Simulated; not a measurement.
# NbN, r2SCAN with spin-orbit coupling: a self-consistent calculation at fixed positions

Program: an electronic-structure code (development build), plane waves with its own PAW datasets. The cell is strained, with displaced atoms. It was generated, and needn't be a real material.

## Input

Lengths are in Å, energies in eV and positions fractional. Keys for the starting density, mixing and convergence are left out.

```yaml
crystal:
  lattice:
    - [0.002224, 2.229442, 2.230997]
    - [2.247258, 0.003126, 2.230095]
    - [2.238979, 2.220261, 0.011406]
  atoms:
    - { symbol: Nb, position: [0.487085, 0.490151, 0.487737], spin: 1, spin_axis: [0.71006, 0.70413, 0.00362] }
    - { symbol: "N", position: [0.001456, 0.991344, 0.981355] }
kpoints:
  mp_grid: { grid: [7, 7, 7], shift: [0.0, 0.5, 0.5] }
magnetization:
  noncollinear: true
  spin_orbit: true
scf:
  occupations: { method: gaussian, width: 0.0197 }
hamiltonian:
  pseudopotentials: { kind: paw_fr }
  xc: r2scan
basis:
  ecutwfc: 500
```

## Result

- Free energy: -4945.2383 eV per cell, -2472.6191 eV per atom (its zero depends on the PAW datasets)
- Energy extrapolated to zero smearing: -4945.2382 eV per cell
- Valence electrons: 18
- k-points at the start of the run: 343
- Spin: spinor wavefunctions, with every site's spin moment under 0.01 μB

Electrons near each atom are the smooth valence density's integral over a sphere (radii in Å: Nb 1.40, N 1.02). The spheres may overlap, only waves up to 11 Å⁻¹ are summed, and the values aren't ionic charges.

| Atom | Electrons |
|---|---|
| Nb 1 | 11.59 |
| N 2 | 5.06 |

Long-wave Fourier components of the smooth valence density, as its integral over the cell times exp(-iG·r), in electrons:

| h k l | d, Å | Re | Im |
|---|---|---|---|
| 1 1 1 | 2.581 | -2.54 | -0.75 |
| 1 0 0 | 2.578 | -2.61 | -0.49 |
| 0 1 0 | 2.576 | -2.62 | -0.18 |
| 0 0 1 | 2.564 | -2.61 | -0.08 |
| 0 1 1 | 2.242 | 6.98 | 1.06 |
| 1 1 0 | 2.225 | 6.91 | 0.75 |
| 1 0 1 | 2.223 | 6.88 | 0.97 |
| 1 2 1 | 1.583 | 3.22 | 0.84 |
| 1 -1 0 | 1.581 | 3.31 | -0.04 |
| 2 1 1 | 1.577 | 3.18 | 0.79 |
| 1 1 2 | 1.577 | 3.15 | 0.94 |
| 1 0 -1 | 1.575 | 3.27 | -0.15 |
| 0 1 -1 | 1.568 | 3.22 | -0.11 |
| 0 2 1 | 1.352 | -0.48 | -0.08 |

This state isn't known to be the ground state.
